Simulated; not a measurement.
# In3Sm3Ag6, PBE: a self-consistent calculation at fixed positions

Program: an electronic-structure code (development build), plane waves with its own PAW datasets. The cell is a slab in vacuum. It was generated, and needn't be a real material.

## Input

Lengths are in Å, energies in eV and positions fractional. Keys for the starting density, mixing and convergence are left out.

```yaml
crystal:
  lattice:
    - [4.809441, 0.0, 0.0]
    - [2.398659, -4.150756, 0.0]
    - [0.0, 0.0, 24.358517]
  atoms:
    - { symbol: In, position: [0.791969, 0.811653, 0.100831] }
    - { symbol: In, position: [0.4591, 0.465394, 0.262458] }
    - { symbol: In, position: [0.121829, 0.119723, 0.421785] }
    - { symbol: Sm, position: [0.458957, 0.469246, 0.02154] }
    - { symbol: Sm, position: [0.130581, 0.125506, 0.179194] }
    - { symbol: Sm, position: [0.774859, 0.820589, 0.343972] }
    - { symbol: Ag, position: [0.469456, 0.472116, 0.140638] }
    - { symbol: Ag, position: [0.129388, 0.110395, 0.30708] }
    - { symbol: Ag, position: [0.786126, 0.792555, 0.464276] }
    - { symbol: Ag, position: [0.145935, 0.119289, 0.060651] }
    - { symbol: Ag, position: [0.776644, 0.8011, 0.220684] }
    - { symbol: Ag, position: [0.4382, 0.479597, 0.383655] }
kpoints:
  mp_grid: { grid: [4, 4, 1], shift: [0.5, 0.0, 0.0] }
magnetization:
  spin_polarized: false
scf:
  occupations: { method: cold, width: 0.1082 }
  lower_state_search: "off"
hamiltonian:
  pseudopotentials: { kind: paw }
  xc: pbe
basis:
  ecutwfc: 420
```

## Result

- Free energy: -87056.0124 eV per cell, -7254.6677 eV per atom (its zero depends on the PAW datasets)
- Energy extrapolated to zero smearing: -87055.9702 eV per cell
- Valence electrons: 201
- k-points at the start of the run: 8
- Spin: not polarised

Electrons near each atom are the smooth valence density's integral over a sphere (radii in Å: In 1.40, Sm 1.40, Ag 1.40). The spheres may overlap, only waves up to 11 Å⁻¹ are summed, and the values aren't ionic charges.

| Atom | Electrons |
|---|---|
| In 1 | 11.59 |
| In 2 | 11.56 |
| In 3 | 11.50 |
| Sm 4 | 13.74 |
| Sm 5 | 13.85 |
| Sm 6 | 13.87 |
| Ag 7 | 18.25 |
| Ag 8 | 18.24 |
| Ag 9 | 17.97 |
| Ag 10 | 18.23 |
| Ag 11 | 18.22 |
| Ag 12 | 18.17 |

Long-wave Fourier components of the smooth valence density, as its integral over the cell times exp(-iG·r), in electrons:

| h k l | d, Å | Re | Im |
|---|---|---|---|
| 0 0 1 | 24.358 | 5.53 | -131 |
| 0 0 2 | 12.179 | -5.14 | -0.50 |
| 0 0 3 | 8.120 | 5.56 | -43.5 |
| 0 0 4 | 6.090 | -9.71 | -1.83 |
| 0 0 5 | 4.872 | 4.91 | -16.8 |
| 1 0 0 | 4.164 | -4.58 | -1.77 |
| 1 1 0 | 4.159 | 1.86 | -2.41 |
| 0 1 0 | 4.151 | 4.68 | 4.68 |
| 1 0 1 | 4.105 | -9.93 | -13.4 |
| 1 0 -1 | 4.105 | -6.90 | -17.6 |
| 1 1 1 | 4.099 | 12.6 | -8.93 |
| 1 1 -1 | 4.099 | 18.3 | -5.91 |
| 0 1 1 | 4.092 | -5.26 | -20.8 |
| 0 1 -1 | 4.092 | -9.66 | -11.3 |

A later search on this cell and these settings reached a state 1.9 meV per atom lower, so the state above isn't the ground state.
